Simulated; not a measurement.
# KO6ErLu2Cl2H4, PBE: a self-consistent calculation at fixed positions

Program: an electronic-structure code (development build), plane waves with its own PAW datasets. The cell is a stack of two films. It was generated, and needn't be a real material.

## Input

Lengths are in Å, energies in eV and positions fractional. Keys for the starting density, mixing and convergence are left out.

```yaml
crystal:
  lattice:
    - [3.554665, 0.031043, -0.012859]
    - [-0.056718, -6.614422, 0.020406]
    - [-0.036379, -0.031596, 9.958775]
  atoms:
    - { symbol: K, position: [0.791373, 0.519236, 0.05702] }
    - { symbol: O, position: [0.766736, 0.167559, 0.2167] }
    - { symbol: O, position: [0.249355, 0.737537, 0.221284] }
    - { symbol: Er, position: [0.269804, 0.038513, 0.064485] }
    - { symbol: Lu, position: [0.063533, 0.029073, 0.546338] }
    - { symbol: Lu, position: [0.55341, 0.528103, 0.398815] }
    - { symbol: Cl, position: [0.567818, 0.90964, 0.737465] }
    - { symbol: Cl, position: [0.059212, 0.401225, 0.840092] }
    - { symbol: O, position: [0.57604, 0.913865, 0.415385] }
    - { symbol: O, position: [0.123634, 0.652244, 0.54878] }
    - { symbol: H, position: [0.562095, 0.971471, 0.328682] }
    - { symbol: H, position: [0.052896, 0.589855, 0.63034] }
    - { symbol: O, position: [0.569007, 0.303124, 0.580279] }
    - { symbol: O, position: [0.051332, 0.276214, 0.367045] }
    - { symbol: H, position: [0.558337, 0.349328, 0.662344] }
    - { symbol: H, position: [0.076018, 0.948889, 0.919121] }
kpoints:
  mp_grid: { grid: [5, 3, 2], shift: [0.0, 0.5, 0.5] }
magnetization:
  spin_polarized: false
scf:
  occupations: { method: fermi_dirac }
  lower_state_search: "off"
hamiltonian:
  pseudopotentials: { kind: paw }
  xc: pbe
total_charge: -1
basis:
  ecutwfc: 420
```

## Result

- Free energy: -48717.3754 eV per cell, -3044.8360 eV per atom (its zero depends on the PAW datasets)
- Energy extrapolated to zero smearing: -48717.0928 eV per cell
- Valence electrons: 136
- k-points at the start of the run: 15
- Spin: not polarised

Electrons near each atom are the smooth valence density's integral over a sphere (radii in Å: K 1.40, O 0.95, Er 1.40, Lu 1.40, Cl 1.28, H 0.66). The spheres may overlap, only waves up to 11 Å⁻¹ are summed, and the values aren't ionic charges.

| Atom | Electrons |
|---|---|
| K 1 | 7.99 |
| O 2 | 5.45 |
| O 3 | 5.51 |
| Er 4 | 20.09 |
| Lu 5 | 22.78 |
| Lu 6 | 22.72 |
| Cl 7 | 6.28 |
| Cl 8 | 6.28 |
| O 9 | 5.90 |
| O 10 | 5.88 |
| H 11 | 1.12 |
| H 12 | 1.12 |
| O 13 | 5.95 |
| O 14 | 5.51 |
| H 15 | 1.34 |
| H 16 | 0.73 |

Long-wave Fourier components of the smooth valence density, as its integral over the cell times exp(-iG·r), in electrons:

| h k l | d, Å | Re | Im |
|---|---|---|---|
| 0 0 1 | 9.958 | -30.2 | -19.5 |
| 0 1 0 | 6.614 | 13.4 | -6.52 |
| 0 1 1 | 5.525 | 7.97 | 5.05 |
| 0 1 -1 | 5.494 | 5.33 | -10.8 |
| 0 0 2 | 4.979 | 32.9 | -6.82 |
| 0 1 2 | 3.990 | 7.81 | -37.1 |
| 0 1 -2 | 3.966 | 16.0 | 30.1 |
| 1 0 0 | 3.554 | -0.72 | -12.1 |
| 1 0 -1 | 3.355 | 0.83 | -20.7 |
| 1 0 1 | 3.340 | 3.15 | 4.91 |
| 0 0 3 | 3.320 | -3.99 | -15.5 |
| 0 2 0 | 3.307 | 42.3 | -13.6 |
| 1 -1 0 | 3.154 | 16.0 | -15.2 |
| 0 2 1 | 3.144 | -19.9 | -1.41 |

This state isn't known to be the ground state.
